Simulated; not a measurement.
# CaSn3, PBE: a self-consistent calculation at fixed positions

Program: an electronic-structure code (development build), plane waves with its own PAW datasets. The cell is strained, with displaced atoms. It was generated, and needn't be a real material.

## Input

Lengths are in Å, energies in eV and positions fractional. Keys for the starting density, mixing and convergence are left out.

```yaml
crystal:
  lattice:
    - [4.894111, 0.002249, 0.047612]
    - [0.002249, 4.672347, 0.025126]
    - [0.047612, 0.025126, 4.723601]
  atoms:
    - { symbol: Ca, position: [0.020408, 0.978086, 0.009732] }
    - { symbol: Sn, position: [0.010297, 0.500617, 0.499098] }
    - { symbol: Sn, position: [0.509256, 0.006374, 0.512887] }
    - { symbol: Sn, position: [0.486236, 0.480168, 0.98641] }
kpoints:
  mp_grid: { grid: [4, 4, 4], shift: [0.5, 0.0, 0.0] }
magnetization:
  spin_polarized: false
scf:
  occupations: { method: fermi_dirac }
  lower_state_search: "off"
hamiltonian:
  pseudopotentials: { kind: paw }
  xc: pbe
basis:
  ecutwfc: 420
```

## Result

- Free energy: -19891.0466 eV per cell, -4972.7617 eV per atom (its zero depends on the PAW datasets)
- Energy extrapolated to zero smearing: -19891.0272 eV per cell
- Valence electrons: 52
- k-points at the start of the run: 32
- Spin: not polarised

Electrons near each atom are the smooth valence density's integral over a sphere (radii in Å: Ca 1.40, Sn 1.40). The spheres may overlap, only waves up to 11 Å⁻¹ are summed, and the values aren't ionic charges.

| Atom | Electrons |
|---|---|
| Ca 1 | 8.48 |
| Sn 2 | 12.18 |
| Sn 3 | 12.17 |
| Sn 4 | 12.18 |

Long-wave Fourier components of the smooth valence density, as its integral over the cell times exp(-iG·r), in electrons:

| h k l | d, Å | Re | Im |
|---|---|---|---|
| 1 0 0 | 4.893 | -3.47 | -2.02 |
| 0 0 1 | 4.723 | -3.41 | 1.29 |
| 0 1 0 | 4.672 | -3.38 | -0.71 |
| 1 0 1 | 3.432 | -2.94 | -3.45 |
| 1 1 0 | 3.381 | -3.00 | 3.42 |
| 1 -1 0 | 3.378 | -3.07 | -1.26 |
| 1 0 -1 | 3.365 | -2.86 | 0.41 |
| 0 1 1 | 3.339 | -2.60 | -0.30 |
| 0 1 -1 | 3.304 | -2.94 | 0.40 |
| 1 1 1 | 2.777 | 27.5 | 0.11 |
| 1 -1 1 | 2.755 | 27.4 | -2.47 |
| 1 -1 -1 | 2.740 | 27.3 | -2.00 |
| 1 1 -1 | 2.721 | 27.3 | 0.61 |
| 2 0 0 | 2.447 | 24.2 | -1.66 |

This state isn't known to be the ground state.
